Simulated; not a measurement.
# K2S6Ta2, r2SCAN: a self-consistent calculation at fixed positions

Program: an electronic-structure code (development build), plane waves with its own PAW datasets. The cell is a slab in vacuum. It was generated, and needn't be a real material.

## Input

Lengths are in Å, energies in eV and positions fractional. Keys for the starting density, mixing and convergence are left out.

```yaml
crystal:
  lattice:
    - [5.985403, 0.0, 0.0]
    - [-0.231313, 6.948358, 0.0]
    - [0.0, 0.0, 18.774635]
  atoms:
    - { symbol: K, position: [0.760112, 0.238206, 0.264128] }
    - { symbol: K, position: [0.244884, 0.244103, 0.050832] }
    - { symbol: S, position: [0.251767, 0.993202, 0.217337] }
    - { symbol: S, position: [0.769181, 0.746408, 0.266447] }
    - { symbol: S, position: [0.252343, 0.499478, 0.218366] }
    - { symbol: S, position: [0.755443, 0.478274, 0.111442] }
    - { symbol: S, position: [0.260134, 0.749642, 0.049918] }
    - { symbol: S, position: [0.756693, 0.993221, 0.105129] }
    - { symbol: Ta, position: [0.007156, 0.742556, 0.160582] }
    - { symbol: Ta, position: [0.504933, 0.745292, 0.16073] }
kpoints:
  mp_grid: { grid: [3, 3, 1], shift: [0.0, 0.5, 0.0] }
magnetization:
  spin_polarized: false
scf:
  occupations: { method: fermi_dirac }
  lower_state_search: "off"
hamiltonian:
  pseudopotentials: { kind: paw }
  xc: r2scan
basis:
  ecutwfc: 500
```

## Result

- Free energy: -28419.8513 eV per cell, -2841.9851 eV per atom (its zero depends on the PAW datasets)
- Energy extrapolated to zero smearing: -28419.7787 eV per cell
- Valence electrons: 80
- k-points at the start of the run: 5
- Spin: not polarised

Electrons near each atom are the smooth valence density's integral over a sphere (radii in Å: K 1.40, S 1.32, Ta 1.40). The spheres may overlap, only waves up to 11 Å⁻¹ are summed, and the values aren't ionic charges.

| Atom | Electrons |
|---|---|
| K 1 | 7.79 |
| K 2 | 7.78 |
| S 3 | 5.32 |
| S 4 | 5.36 |
| S 5 | 5.33 |
| S 6 | 5.31 |
| S 7 | 5.29 |
| S 8 | 5.33 |
| Ta 9 | 11.07 |
| Ta 10 | 11.02 |

Long-wave Fourier components of the smooth valence density, as its integral over the cell times exp(-iG·r), in electrons:

| h k l | d, Å | Re | Im |
|---|---|---|---|
| 0 0 1 | 18.775 | 37.7 | -59.7 |
| 0 0 2 | 9.387 | -20.7 | -42.4 |
| 0 1 0 | 6.948 | -0.09 | 17.2 |
| 0 1 1 | 6.516 | 15.0 | 9.42 |
| 0 1 -1 | 6.516 | -15.1 | 8.78 |
| 0 0 3 | 6.258 | -20.8 | -1.30 |
| 1 0 0 | 5.982 | 1.23 | -0.17 |
| 1 0 1 | 5.700 | 4.75 | -8.12 |
| 1 0 -1 | 5.700 | -4.55 | -5.88 |
| 0 1 2 | 5.585 | 17.1 | -7.87 |
| 0 1 -2 | 5.585 | -16.1 | -9.09 |
| 1 0 2 | 5.045 | -4.54 | -10.2 |
| 1 0 -2 | 5.045 | 2.88 | -10.0 |
| 0 0 4 | 4.694 | 0.07 | 2.64 |

This state isn't known to be the ground state.
